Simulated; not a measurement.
# CaO3Ti, a composed functional: a self-consistent calculation at fixed positions

Program: an electronic-structure code (development build), plane waves with its own PAW datasets. The cell is a crystal's, with a point defect. It was generated, and needn't be a real material.

## Input

Lengths are in Å, energies in eV and positions fractional. Keys for the starting density, mixing and convergence are left out.

```yaml
crystal:
  lattice:
    - [3.871624, 0.023405, -0.036216]
    - [0.023405, 3.898632, -0.071598]
    - [-0.036216, -0.071598, 3.88132]
  atoms:
    - { symbol: Ca, position: [0.00044, 0.997329, 0.994767] }
    - { symbol: O, position: [0.500319, 0.504092, 0.502708] }
    - { symbol: O, position: [0.001086, 0.490317, 0.498893] }
    - { symbol: Ti, position: [0.50596, 0.993919, 0.495413], spin: 1.0 }
    - { symbol: O, position: [0.492756, 0.489445, 0.005468] }
kpoints:
  mp_grid: { grid: [5, 5, 5], shift: [0, 0, 0] }
magnetization:
  spin_polarized: true
scf:
  occupations: { method: gaussian, width: 0.0132 }
hamiltonian:
  pseudopotentials: { kind: paw }
  xc:
    exchange: pbe
    correlation: pbe
    exx: { coeff: 0.19, omega: 0.32 }
basis:
  ecutwfc: 420
```

## Result

- Free energy: -6011.8773 eV per cell, -1202.3755 eV per atom (its zero depends on the PAW datasets)
- Energy extrapolated to zero smearing: -6011.8773 eV per cell
- Valence electrons: 40
- k-points at the start of the run: 63
- Spin: collinear
- Total spin moment of the cell: about 1.2 μB

Electrons near each atom are the smooth valence density's integral over a sphere (radii in Å: Ca 1.40, O 0.95, Ti 1.40). The spheres may overlap, only waves up to 11 Å⁻¹ are summed, and the values aren't ionic charges. The spin moments are the program's own, from other spheres that don't overlap.

| Atom | Electrons | Spin moment, μB |
|---|---|---|
| Ca 1 | 8.60 | 0.10 |
| O 2 | 5.62 | -0.05 |
| O 3 | 5.45 | -0.03 |
| Ti 4 | 11.23 | 0.68 |
| O 5 | 5.45 | -0.03 |

Long-wave Fourier components of the smooth valence density, as the integral over the cell of the density times exp(-iG·r), in electrons:

| h k l | d, Å | Re | Im |
|---|---|---|---|
| 0 1 0 | 3.897 | 0.30 | -0.07 |
| 0 0 1 | 3.879 | -6.74 | -0.15 |
| 1 0 0 | 3.871 | -6.72 | 0.05 |
| 0 1 -1 | 2.801 | 2.49 | -0.39 |
| 1 0 -1 | 2.765 | 7.76 | -0.85 |
| 1 1 0 | 2.762 | 2.41 | 0.18 |
| 1 -1 0 | 2.730 | 2.42 | 0.71 |
| 1 0 1 | 2.715 | 7.63 | -0.04 |
| 0 1 1 | 2.700 | 2.35 | -0.24 |
| 1 1 -1 | 2.293 | 13.5 | 0.47 |
| 1 -1 1 | 2.246 | 13.2 | -0.63 |
| 1 -1 -1 | 2.220 | 13.0 | -1.15 |
| 1 1 1 | 2.209 | 12.9 | 0.98 |
| 0 2 0 | 1.948 | 16.7 | 1.04 |

This state isn't known to be the ground state. A hybrid can settle in a wrong state on a partly filled d or f shell, so these values are doubtful.
